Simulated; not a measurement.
# Pt6V2, r2SCAN: a self-consistent calculation at fixed positions

Program: an electronic-structure code (development build), plane waves with its own PAW datasets. The cell is a known structure type with other elements put in, at an estimated volume. It was generated, and needn't be a real material.

## Input

Lengths are in Å, energies in eV and positions fractional. Keys for the starting density, mixing and convergence are left out.

```yaml
crystal:
  lattice:
    - [5.51826, 0.0, 0.0]
    - [0.0, 4.543746, 0.0]
    - [0.0, 0.0, 4.856627]
  atoms:
    - { symbol: Pt, position: [0.0, 0.5, 0.345] }
    - { symbol: Pt, position: [0.5, 0.0, 0.655] }
    - { symbol: Pt, position: [0.25, 0.0, 0.155] }
    - { symbol: Pt, position: [0.75, 0.0, 0.155] }
    - { symbol: Pt, position: [0.75, 0.5, 0.845] }
    - { symbol: Pt, position: [0.25, 0.5, 0.845] }
    - { symbol: V, position: [0.0, 0.0, 0.655] }
    - { symbol: V, position: [0.5, 0.5, 0.345] }
kpoints:
  mp_grid: { grid: [3, 4, 4], shift: [0.5, 0.0, 0.0] }
magnetization:
  spin_polarized: false
scf:
  occupations: { method: fermi_dirac }
  lower_state_search: "off"
hamiltonian:
  pseudopotentials: { kind: paw }
  xc: r2scan
basis:
  ecutwfc: 500
```

## Result

- Free energy: -81058.6757 eV per cell, -10132.3345 eV per atom (its zero depends on the PAW datasets)
- Energy extrapolated to zero smearing: -81058.5679 eV per cell
- Valence electrons: 134
- k-points at the start of the run: 18
- Spin: not polarised

Electrons near each atom are the smooth valence density's integral over a sphere (radii in Å: Pt 1.40, V 1.40). The spheres may overlap, only waves up to 11 Å⁻¹ are summed, and the values aren't ionic charges.

| Atom | Electrons |
|---|---|
| Pt 1 | 17.12 |
| Pt 2 | 17.12 |
| Pt 3 | 17.12 |
| Pt 4 | 17.12 |
| Pt 5 | 17.12 |
| Pt 6 | 17.12 |
| V 7 | 12.08 |
| V 8 | 12.08 |

Long-wave Fourier components of the smooth valence density, as the integral over the cell of the density times exp(-iG·r), in electrons:

| h k l | d, Å | Re | Im |
|---|---|---|---|
| 0 0 1 | 4.857 | 4.46 | 0.00 |
| 1 0 1 | 3.646 | 0.00 | -5.43 |
| 1 0 -1 | 3.646 | 0.00 | 5.43 |
| 1 1 0 | 3.508 | -6.34 | 0.00 |
| 1 -1 0 | 3.508 | -6.34 | 0.00 |
| 0 1 1 | 3.318 | 0.00 | -4.97 |
| 0 1 -1 | 3.318 | 0.00 | 4.97 |
| 1 1 1 | 2.844 | 2.72 | 0.00 |
| 1 1 -1 | 2.844 | 2.72 | 0.00 |
| 1 -1 1 | 2.844 | 2.72 | 0.00 |
| 1 -1 -1 | 2.844 | 2.72 | 0.00 |
| 2 0 0 | 2.759 | -4.50 | 0.00 |
| 0 0 2 | 2.428 | -23.9 | 0.00 |
| 2 0 1 | 2.399 | -36.1 | 0.00 |

This state isn't known to be the ground state.
